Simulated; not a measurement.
# Re2AlB2, BLYP: a self-consistent calculation at fixed positions

Program: an electronic-structure code (development build), plane waves with its own PAW datasets. The cell is a known structure type with other elements put in, at an estimated volume. It was generated, and needn't be a real material.

## Input

Lengths are in Å, energies in eV and positions fractional. Keys for the starting density, mixing and convergence are left out.

```yaml
crystal:
  lattice:
    - [2.94227022, 0.0, 0.0]
    - [1.47113511, -5.56485353, 0.0]
    - [0.0, 0.0, -2.91726435]
  atoms:
    - { symbol: Re, position: [0.14491, 0.71018, 0.0] }
    - { symbol: Re, position: [0.85509, 0.28982, 0.0] }
    - { symbol: Al, position: [0.5, 0.0, 0.5] }
    - { symbol: B, position: [0.2937, 0.4126, 0.5] }
    - { symbol: B, position: [0.7063, 0.5874, 0.5] }
kpoints:
  mp_grid: { grid: [6, 3, 6], shift: [0.0, 0.0, 0.0] }
magnetization:
  spin_polarized: false
scf:
  occupations: { method: fermi_dirac }
  lower_state_search: "off"
hamiltonian:
  pseudopotentials: { kind: paw }
  xc: blyp
basis:
  ecutwfc: 420
```

## Result

- Free energy: -22637.0541 eV per cell, -4527.4108 eV per atom (its zero depends on the PAW datasets)
- Energy extrapolated to zero smearing: -22637.0260 eV per cell
- Valence electrons: 39
- k-points at the start of the run: 40
- Spin: not polarised

Electrons near each atom are the smooth valence density's integral over a sphere (radii in Å: Re 1.40, Al 1.40, B 1.15). The spheres may overlap, only waves up to 11 Å⁻¹ are summed, and the values aren't ionic charges.

| Atom | Electrons |
|---|---|
| Re 1 | 14.56 |
| Re 2 | 14.56 |
| Al 3 | 2.96 |
| B 4 | 3.93 |
| B 5 | 3.93 |

Long-wave Fourier components of the smooth valence density, as its integral over the cell times exp(-iG·r), in electrons:

| h k l | d, Å | Re | Im |
|---|---|---|---|
| 0 1 0 | 5.565 | -8.29 | 0.00 |
| 0 0 1 | 2.917 | 12.9 | 0.00 |
| 1 0 0 | 2.845 | 8.46 | 0.00 |
| 1 1 0 | 2.845 | 8.46 | 0.00 |
| 0 2 0 | 2.782 | -11.8 | 0.00 |
| 0 1 1 | 2.584 | -1.73 | 0.00 |
| 0 1 -1 | 2.584 | -1.73 | 0.00 |
| 1 2 0 | 2.305 | -9.49 | 0.00 |
| 1 -1 0 | 2.305 | -9.49 | 0.00 |
| 1 0 1 | 2.037 | 6.01 | 0.00 |
| 1 0 -1 | 2.037 | 6.01 | 0.00 |
| 1 1 1 | 2.037 | 6.01 | 0.00 |
| 1 1 -1 | 2.037 | 6.01 | 0.00 |
| 0 2 1 | 2.014 | -8.47 | 0.00 |

This state isn't known to be the ground state.
